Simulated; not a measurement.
# S3GeCdCu2, PBE: a self-consistent calculation at fixed positions

Program: an electronic-structure code (development build), plane waves with its own PAW datasets. The cell is a crystal's, with a point defect. It was generated, and needn't be a real material.

## Input

Lengths are in Å, energies in eV and positions fractional. Keys for the starting density, mixing and convergence are left out.

```yaml
crystal:
  lattice:
    - [0.042954, 5.407446, 0.035644]
    - [5.431425, 0.042954, -0.018069]
    - [2.754547, 2.69096, -5.303579]
  atoms:
    - { symbol: S, position: [0.395667, 0.396399, 0.741246] }
    - { symbol: S, position: [0.587129, 0.151839, 0.268401] }
    - { symbol: S, position: [0.874971, 0.867877, 0.743165] }
    - { symbol: Ge, position: [0.490754, 0.497781, 0.006903] }
    - { symbol: Cd, position: [0.003015, 0.988415, 0.996096] }
    - { symbol: Cu, position: [0.745626, 0.246608, 0.485476] }
    - { symbol: Cu, position: [0.255177, 0.759453, 0.50752] }
kpoints:
  mp_grid: { grid: [4, 4, 4], shift: [0.0, 0.5, 0.0] }
magnetization:
  spin_polarized: false
scf:
  occupations: { method: gaussian, width: 0.0381 }
  lower_state_search: "off"
hamiltonian:
  pseudopotentials: { kind: paw }
  xc: pbe
total_charge: 1
basis:
  ecutwfc: 420
```

## Result

- Free energy: -28513.8020 eV per cell, -4073.4003 eV per atom (its zero depends on the PAW datasets)
- Energy extrapolated to zero smearing: -28513.8004 eV per cell
- Valence electrons: 89
- k-points at the start of the run: 32
- Spin: not polarised

Electrons near each atom are the smooth valence density's integral over a sphere (radii in Å: S 1.32, Ge 1.40, Cd 1.40, Cu 1.40). The spheres may overlap, only waves up to 11 Å⁻¹ are summed, and the values aren't ionic charges.

| Atom | Electrons |
|---|---|
| S 1 | 5.37 |
| S 2 | 5.49 |
| S 3 | 5.40 |
| Ge 4 | 13.01 |
| Cd 5 | 18.69 |
| Cu 6 | 18.51 |
| Cu 7 | 18.54 |

Long-wave Fourier components of the smooth valence density, as its integral over the cell times exp(-iG·r), in electrons:

| h k l | d, Å | Re | Im |
|---|---|---|---|
| 0 0 1 | 5.312 | -6.04 | 3.83 |
| 0 1 1 | 4.849 | -3.13 | -0.62 |
| 1 0 0 | 4.844 | -0.10 | 1.68 |
| 0 1 0 | 4.822 | 8.38 | -1.96 |
| 1 0 1 | 4.793 | 10.7 | 3.07 |
| 1 1 1 | 3.862 | -9.05 | 1.77 |
| 1 -1 0 | 3.801 | -1.95 | -2.94 |
| 1 1 0 | 3.131 | 53.5 | 9.17 |
| 1 1 2 | 3.117 | 51.8 | -6.39 |
| 1 -1 -1 | 3.112 | 53.7 | -8.66 |
| 1 -1 1 | 3.071 | 51.7 | 8.29 |
| 1 0 -1 | 2.980 | 1.98 | -3.74 |
| 0 1 2 | 2.976 | 8.31 | 4.67 |
| 0 1 -1 | 2.957 | 6.93 | 2.02 |

This state isn't known to be the ground state.
